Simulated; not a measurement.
# Sr2N4H8, r2SCAN: a self-consistent calculation at fixed positions

Program: an electronic-structure code (development build), plane waves with its own PAW datasets. The cell is disordered. It was generated, and needn't be a real material.

## Input

Lengths are in Å, energies in eV and positions fractional. Keys for the starting density, mixing and convergence are left out.

```yaml
crystal:
  lattice:
    - [4.81422, -0.05847, -0.578595]
    - [-0.453546, 6.814658, 0.302666]
    - [0.005715, -0.087562, 5.404977]
  atoms:
    - { symbol: Sr, position: [0.68316, 0.445879, 0.952303] }
    - { symbol: Sr, position: [0.259968, 0.87233, 0.150263] }
    - { symbol: "N", position: [0.557825, 0.854831, 0.691972] }
    - { symbol: "N", position: [0.853611, 0.701438, 0.52347] }
    - { symbol: "N", position: [0.491097, 0.22311, 0.480192] }
    - { symbol: "N", position: [0.200806, 0.410414, 0.31528] }
    - { symbol: H, position: [0.954252, 0.928218, 0.702969] }
    - { symbol: H, position: [0.829188, 0.102082, 0.786934] }
    - { symbol: H, position: [0.379031, 0.075619, 0.732581] }
    - { symbol: H, position: [0.794205, 0.927381, 0.360698] }
    - { symbol: H, position: [0.187071, 0.810384, 0.647778] }
    - { symbol: H, position: [0.208305, 0.613488, 0.771383] }
    - { symbol: H, position: [0.764417, 0.03166, 0.040541] }
    - { symbol: H, position: [0.170498, 0.273073, 0.009515] }
kpoints:
  mp_grid: { grid: [4, 3, 4], shift: [0.5, 0.5, 0.0] }
magnetization:
  spin_polarized: false
scf:
  occupations: { method: fermi_dirac, width: 0.0366 }
  lower_state_search: "off"
hamiltonian:
  pseudopotentials: { kind: paw }
  xc: r2scan
basis:
  ecutwfc: 500
```

## Result

- Free energy: -8758.2840 eV per cell, -625.5917 eV per atom (its zero depends on the PAW datasets)
- Energy extrapolated to zero smearing: -8758.2791 eV per cell
- Valence electrons: 48
- k-points at the start of the run: 24
- Spin: not polarised

Electrons near each atom are the smooth valence density's integral over a sphere (radii in Å: Sr 1.40, N 1.02, H 0.66). The spheres may overlap, only waves up to 11 Å⁻¹ are summed, and the values aren't ionic charges.

| Atom | Electrons |
|---|---|
| Sr 1 | 7.90 |
| Sr 2 | 7.93 |
| N 3 | 4.32 |
| N 4 | 4.30 |
| N 5 | 4.24 |
| N 6 | 4.22 |
| H 7 | 0.47 |
| H 8 | 0.49 |
| H 9 | 0.48 |
| H 10 | 0.47 |
| H 11 | 0.48 |
| H 12 | 0.53 |
| H 13 | 0.53 |
| H 14 | 0.51 |

Long-wave Fourier components of the smooth valence density, as the integral over the cell of the density times exp(-iG·r), in electrons:

| h k l | d, Å | Re | Im |
|---|---|---|---|
| 0 1 0 | 6.812 | -0.20 | 4.23 |
| 0 0 1 | 5.367 | -0.33 | -0.55 |
| 1 0 0 | 4.800 | -5.87 | -0.29 |
| 0 1 1 | 4.254 | -4.48 | -0.44 |
| 0 1 -1 | 4.178 | 0.12 | -1.77 |
| 1 -1 0 | 4.081 | -2.32 | -7.74 |
| 1 0 -1 | 3.804 | 9.74 | 3.26 |
| 1 1 0 | 3.783 | -1.93 | -0.53 |
| 1 -1 -1 | 3.436 | -2.73 | -2.55 |
| 0 2 0 | 3.406 | -0.76 | 11.6 |
| 1 0 1 | 3.388 | -8.84 | -3.39 |
| 1 1 -1 | 3.218 | 9.04 | -9.00 |
| 1 -1 1 | 3.089 | -3.50 | -0.45 |
| 1 1 1 | 2.980 | 11.5 | -10.4 |

This state isn't known to be the ground state.
